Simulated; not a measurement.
# S4CdAl2, BLYP: a self-consistent calculation at fixed positions

Program: an electronic-structure code (development build), plane waves with its own PAW datasets. The cell is disordered. It was generated, and needn't be a real material.

## Input

Lengths are in Å, energies in eV and positions fractional. Keys for the starting density, mixing and convergence are left out.

```yaml
crystal:
  lattice:
    - [4.717349, -0.087253, -0.843145]
    - [-0.096686, 6.565154, 0.032299]
    - [0.696073, -0.732074, 5.29387]
  atoms:
    - { symbol: S, position: [0.970493, 0.848111, 0.625121] }
    - { symbol: S, position: [0.076109, 0.301187, 0.582425] }
    - { symbol: S, position: [0.575135, 0.140232, 0.72214] }
    - { symbol: S, position: [0.131266, 0.708664, 0.15682] }
    - { symbol: Cd, position: [0.630314, 0.429218, 0.214014] }
    - { symbol: Al, position: [0.469013, 0.640707, 0.738503] }
    - { symbol: Al, position: [0.110231, 0.128864, 0.065547] }
kpoints:
  mp_grid: { grid: [4, 3, 4], shift: [0.5, 0.5, 0.5] }
magnetization:
  spin_polarized: false
scf:
  occupations: { method: fermi_dirac }
  lower_state_search: "off"
hamiltonian:
  pseudopotentials: { kind: paw }
  xc: blyp
basis:
  ecutwfc: 420
```

## Result

- Free energy: -12975.7190 eV per cell, -1853.6741 eV per atom (its zero depends on the PAW datasets)
- Energy extrapolated to zero smearing: -12975.6317 eV per cell
- Valence electrons: 50
- k-points at the start of the run: 24
- Spin: not polarised

Electrons near each atom are the smooth valence density's integral over a sphere (radii in Å: S 1.32, Cd 1.40, Al 1.40). The spheres may overlap, only waves up to 11 Å⁻¹ are summed, and the values aren't ionic charges.

| Atom | Electrons |
|---|---|
| S 1 | 5.04 |
| S 2 | 5.05 |
| S 3 | 5.01 |
| S 4 | 5.05 |
| Cd 5 | 18.58 |
| Al 6 | 1.58 |
| Al 7 | 1.59 |

Long-wave Fourier components of the smooth valence density, as its integral over the cell times exp(-iG·r), in electrons:

| h k l | d, Å | Re | Im |
|---|---|---|---|
| 0 1 0 | 6.503 | -13.0 | -7.34 |
| 0 0 1 | 5.335 | -0.28 | -9.61 |
| 1 0 0 | 4.785 | -4.51 | 8.55 |
| 0 1 -1 | 4.427 | -1.85 | -16.4 |
| 1 -1 0 | 3.929 | 2.70 | -16.0 |
| 0 1 1 | 3.877 | -6.06 | 17.9 |
| 1 1 0 | 3.783 | 15.0 | 0.19 |
| 1 0 -1 | 3.651 | -12.2 | -6.70 |
| 1 0 1 | 3.480 | 2.57 | 9.16 |
| 1 1 -1 | 3.271 | 11.6 | 13.7 |
| 0 2 0 | 3.251 | 2.30 | 10.0 |
| 1 -1 1 | 3.229 | -14.9 | -7.56 |
| 1 -1 -1 | 3.102 | 11.7 | -1.66 |
| 0 2 -1 | 2.959 | -6.32 | 7.15 |

This state isn't known to be the ground state.
